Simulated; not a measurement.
# Ba2CoO6W, r2SCAN: a self-consistent calculation at fixed positions

Program: an electronic-structure code (development build), plane waves with its own PAW datasets. The cell is strained, with displaced atoms. It was generated, and needn't be a real material.

## Input

Lengths are in Å, energies in eV and positions fractional. Keys for the starting density, mixing and convergence are left out.

```yaml
crystal:
  lattice:
    - [-0.001656, 4.180527, 4.149041]
    - [4.06915, 0.131197, 4.016189]
    - [4.110987, 4.089512, 0.089359]
  atoms:
    - { symbol: Ba, position: [0.264948, 0.241826, 0.254526] }
    - { symbol: Ba, position: [0.733861, 0.748029, 0.724352] }
    - { symbol: Co, position: [0.015359, 0.946216, 0.965631] }
    - { symbol: O, position: [0.749876, 0.261485, 0.28299] }
    - { symbol: O, position: [0.259499, 0.762102, 0.206226] }
    - { symbol: O, position: [0.240558, 0.741569, 0.718883] }
    - { symbol: O, position: [0.745979, 0.280822, 0.737332] }
    - { symbol: O, position: [0.255569, 0.238538, 0.770772] }
    - { symbol: O, position: [0.729629, 0.75224, 0.281691] }
    - { symbol: W, position: [0.535347, 0.475937, 0.487762] }
kpoints:
  mp_grid: { grid: [4, 4, 4], shift: [0.0, 0.0, 0.5] }
magnetization:
  spin_polarized: false
scf:
  occupations: { method: fermi_dirac }
  lower_state_search: "off"
hamiltonian:
  pseudopotentials: { kind: paw }
  xc: r2scan
basis:
  ecutwfc: 500
```

## Result

- Free energy: -30876.2628 eV per cell, -3087.6263 eV per atom (its zero depends on the PAW datasets)
- Energy extrapolated to zero smearing: -30876.1692 eV per cell
- Valence electrons: 87
- k-points at the start of the run: 32
- Spin: not polarised

Electrons near each atom are the smooth valence density's integral over a sphere (radii in Å: Ba 1.40, Co 1.39, O 0.95, W 1.40). The spheres may overlap, only waves up to 11 Å⁻¹ are summed, and the values aren't ionic charges.

| Atom | Electrons |
|---|---|
| Ba 1 | 7.40 |
| Ba 2 | 7.42 |
| Co 3 | 16.86 |
| O 4 | 5.88 |
| O 5 | 5.65 |
| O 6 | 5.76 |
| O 7 | 5.79 |
| O 8 | 5.65 |
| O 9 | 5.79 |
| W 10 | 13.48 |

Long-wave Fourier components of the smooth valence density, as its integral over the cell times exp(-iG·r), in electrons:

| h k l | d, Å | Re | Im |
|---|---|---|---|
| 1 0 0 | 4.781 | 2.42 | 0.58 |
| 1 1 1 | 4.778 | 3.14 | 6.59 |
| 0 0 1 | 4.639 | 1.60 | 2.63 |
| 0 1 0 | 4.576 | 3.25 | 3.57 |
| 0 1 1 | 4.091 | 21.0 | 7.67 |
| 1 0 1 | 4.065 | 22.9 | -3.07 |
| 1 1 0 | 4.033 | 22.5 | 0.19 |
| 2 1 1 | 2.945 | 15.3 | 4.22 |
| 1 1 2 | 2.898 | 14.8 | 5.23 |
| 1 0 -1 | 2.888 | 15.9 | -10.1 |
| 1 -1 0 | 2.869 | 14.9 | -9.08 |
| 1 2 1 | 2.856 | 12.8 | 10.2 |
| 0 1 -1 | 2.788 | 16.2 | 2.73 |
| 2 1 2 | 2.493 | -3.38 | 6.47 |

This state isn't known to be the ground state.
